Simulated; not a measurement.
# OsWO6Sr2, PBE0: a self-consistent calculation at fixed positions

Program: an electronic-structure code (development build), plane waves with its own PAW datasets. The cell is a known structure type with other elements put in, then strained and with its atoms displaced. It was generated, and needn't be a real material.

## Input

Lengths are in Å, energies in eV and positions fractional. Keys for the starting density, mixing and convergence are left out.

```yaml
crystal:
  lattice:
    - [0.027267, 4.07881, 4.034188]
    - [4.081625, 0.039742, 4.021714]
    - [4.112034, 4.096745, 0.009333]
  atoms:
    - { symbol: Os, position: [0.475184, 0.515137, 0.510494] }
    - { symbol: W, position: [0.995617, 0.012532, 0.995251] }
    - { symbol: O, position: [0.736868, 0.280071, 0.288661] }
    - { symbol: O, position: [0.264228, 0.734332, 0.289056] }
    - { symbol: O, position: [0.268133, 0.707674, 0.733653] }
    - { symbol: O, position: [0.696405, 0.292783, 0.753858] }
    - { symbol: O, position: [0.245684, 0.269899, 0.739746] }
    - { symbol: O, position: [0.704474, 0.734459, 0.287937] }
    - { symbol: Sr, position: [0.248005, 0.233587, 0.255987] }
    - { symbol: Sr, position: [0.757907, 0.737152, 0.726546] }
kpoints:
  mp_grid: { grid: [2, 3, 2], shift: [0, 0, 0] }
magnetization:
  spin_polarized: false
scf:
  occupations: { method: fermi_dirac }
hamiltonian:
  pseudopotentials: { kind: paw }
  xc: pbe0
basis:
  ecutwfc: 420
```

## Result

The hybrid ran on the mesh above. Its free energy and density were then corrected to a 4×4×4 mesh, by adding the change that a PBE run showed between the two meshes.

- Free energy: -32262.6990 eV per cell, -3226.2699 eV per atom (its zero depends on the PAW datasets)
- Valence electrons: 86
- k-points at the start of the run: 8
- Spin: not polarised

Electrons near each atom are the smooth valence density's integral over a sphere (radii in Å: Os 1.40, W 1.40, O 0.95, Sr 1.40). The spheres may overlap, only waves up to 11 Å⁻¹ are summed, and the values aren't ionic charges.

| Atom | Electrons |
|---|---|
| Os 1 | 17.22 |
| W 2 | 12.13 |
| O 3 | 5.79 |
| O 4 | 5.88 |
| O 5 | 5.94 |
| O 6 | 5.80 |
| O 7 | 5.80 |
| O 8 | 5.84 |
| Sr 9 | 7.98 |
| Sr 10 | 7.99 |

Long-wave Fourier components of the smooth valence density, as its integral over the cell times exp(-iG·r), in electrons:

| h k l | d, Å | Re | Im |
|---|---|---|---|
| 1 1 1 | 4.715 | -6.88 | 0.19 |
| 0 0 1 | 4.700 | -7.79 | 1.46 |
| 1 0 0 | 4.673 | -6.02 | -2.00 |
| 0 1 0 | 4.654 | -7.30 | 0.39 |
| 0 1 1 | 4.083 | 19.3 | -7.12 |
| 1 0 1 | 4.068 | 19.1 | 1.03 |
| 1 1 0 | 4.023 | 19.0 | -1.55 |
| 1 1 2 | 2.902 | 16.7 | 3.75 |
| 2 1 1 | 2.868 | 15.9 | -0.34 |
| 1 0 -1 | 2.867 | 15.6 | 0.92 |
| 1 2 1 | 2.865 | 16.2 | -1.49 |
| 1 -1 0 | 2.861 | 15.9 | 2.10 |
| 0 1 -1 | 2.853 | 15.7 | -0.78 |
| 1 2 2 | 2.468 | 1.72 | 0.38 |

This state isn't known to be the ground state.
